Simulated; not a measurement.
# Bi2K6, r2SCANh: a self-consistent calculation at fixed positions

Program: an electronic-structure code (development build), plane waves with its own PAW datasets. The cell is strained, with displaced atoms. It was generated, and needn't be a real material.

## Input

Lengths are in Å, energies in eV and positions fractional. Keys for the starting density, mixing and convergence are left out.

```yaml
crystal:
  lattice:
    - [3.028105, 5.02198, 0.053043]
    - [-3.161778, 5.099156, 0.03595]
    - [0.03025, 0.090926, 11.150816]
  atoms:
    - { symbol: Bi, position: [0.318333, 0.371228, 0.274479] }
    - { symbol: Bi, position: [0.713914, 0.700438, 0.752485] }
    - { symbol: K, position: [0.032413, 0.928924, 0.242345] }
    - { symbol: K, position: [0.993704, 0.090197, 0.716867] }
    - { symbol: K, position: [0.382961, 0.297145, 0.593957] }
    - { symbol: K, position: [0.655287, 0.636644, 0.082159] }
    - { symbol: K, position: [0.333136, 0.345199, 0.894162] }
    - { symbol: K, position: [0.700732, 0.638444, 0.427057] }
kpoints:
  mp_grid: { grid: [2, 2, 1], shift: [0, 0, 0] }
magnetization:
  spin_polarized: false
scf:
  occupations: { method: fermi_dirac }
hamiltonian:
  pseudopotentials: { kind: paw }
  xc: r2scanh
basis:
  ecutwfc: 500
```

## Result

The hybrid ran on the mesh above. Its free energy and density were then corrected to a 4×4×2 mesh, by adding the change that an r2SCAN run showed between the two meshes.

- Free energy: -34078.0366 eV per cell, -4259.7546 eV per atom (its zero depends on the PAW datasets)
- Valence electrons: 84
- k-points at the start of the run: 4
- Spin: not polarised

Electrons near each atom are the smooth valence density's integral over a sphere (radii in Å: Bi 1.40, K 1.40). The spheres may overlap, only waves up to 11 Å⁻¹ are summed, and the values aren't ionic charges.

| Atom | Electrons |
|---|---|
| Bi 1 | 12.93 |
| Bi 2 | 12.94 |
| K 3 | 7.88 |
| K 4 | 7.86 |
| K 5 | 7.84 |
| K 6 | 7.82 |
| K 7 | 7.82 |
| K 8 | 7.83 |

Long-wave Fourier components of the smooth valence density, as the integral over the cell of the density times exp(-iG·r), in electrons:

| h k l | d, Å | Re | Im |
|---|---|---|---|
| 0 0 1 | 11.149 | -3.95 | 1.96 |
| 0 0 2 | 5.575 | -26.0 | 0.51 |
| 0 1 0 | 5.341 | -15.3 | 0.26 |
| 1 0 0 | 5.220 | -8.83 | 1.39 |
| 1 1 0 | 5.059 | -13.6 | 3.14 |
| 0 1 1 | 4.824 | -2.18 | 7.65 |
| 0 1 -1 | 4.809 | 0.16 | -1.40 |
| 1 0 1 | 4.752 | -11.9 | 0.01 |
| 1 0 -1 | 4.703 | 11.2 | -0.13 |
| 1 1 1 | 4.637 | 9.84 | -9.14 |
| 1 1 -1 | 4.577 | -7.05 | 5.63 |
| 0 1 2 | 3.864 | -5.82 | -6.60 |
| 0 1 -2 | 3.849 | -7.00 | 5.69 |
| 1 0 2 | 3.837 | -7.08 | 1.52 |

This state isn't known to be the ground state.
